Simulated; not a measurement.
# BrF3, r2SCAN: a self-consistent calculation at fixed positions

Program: an electronic-structure code (development build), plane waves with its own PAW datasets. The system is an isolated atom, molecule or cluster in a periodic box.

## Input

Lengths are in Å, energies in eV and positions fractional. Keys for the starting density, mixing and convergence are left out.

```yaml
crystal:
  lattice:
    - [13.165527, 0.0, 0.0]
    - [0.0, 14.573052, 0.0]
    - [0.0, 0.0, 14.564605]
  atoms:
    - { symbol: Br, position: [0.514541006, 0.518037944, 0.475701615] }
    - { symbol: F, position: [0.447070291, 0.596109583, 0.404124657] }
    - { symbol: F, position: [0.546604017, 0.549276332, 0.595875343] }
    - { symbol: F, position: [0.552929709, 0.403890417, 0.435662131] }
kpoints:
  mp_grid: { grid: [1, 1, 1], shift: [0.0, 0.0, 0.0] }
magnetization:
  spin_polarized: false
scf:
  occupations: { method: fermi_dirac }
  lower_state_search: "off"
hamiltonian:
  pseudopotentials: { kind: paw }
  xc: r2scan
basis:
  ecutwfc: 500
```

## Result

- Free energy: -5215.9935 eV per cell, -1303.9984 eV per atom (its zero depends on the PAW datasets)
- Energy extrapolated to zero smearing: -5215.9935 eV per cell
- Valence electrons: 28
- k-points at the start of the run: 1
- Spin: not polarised

Electrons near each atom are the smooth valence density's integral over a sphere (radii in Å: Br 1.40, F 0.96). The spheres may overlap, only waves up to 11 Å⁻¹ are summed, and the values aren't ionic charges.

| Atom | Electrons |
|---|---|
| Br 1 | 6.75 |
| F 2 | 6.70 |
| F 3 | 6.65 |
| F 4 | 6.66 |

Long-wave Fourier components of the smooth valence density, as its integral over the cell times exp(-iG·r), in electrons:

| h k l | d, Å | Re | Im |
|---|---|---|---|
| 0 1 0 | 14.573 | -24.6 | 2.85 |
| 0 0 1 | 14.565 | -24.3 | -3.71 |
| 1 0 0 | 13.165 | -26.2 | 2.61 |
| 0 1 1 | 10.302 | 21.0 | 0.60 |
| 0 1 -1 | 10.302 | 21.8 | -4.66 |
| 1 1 0 | 9.769 | 25.0 | -5.15 |
| 1 -1 0 | 9.769 | 21.1 | 0.22 |
| 1 0 1 | 9.767 | 21.4 | 1.00 |
| 1 0 -1 | 9.767 | 24.3 | -5.84 |
| 1 1 1 | 8.113 | -20.0 | 0.19 |
| 1 1 -1 | 8.113 | -23.4 | 8.15 |
| 1 -1 1 | 8.113 | -17.5 | -0.52 |
| 1 -1 -1 | 8.113 | -19.3 | 1.18 |
| 0 2 0 | 7.287 | 15.8 | -5.19 |

This state isn't known to be the ground state.
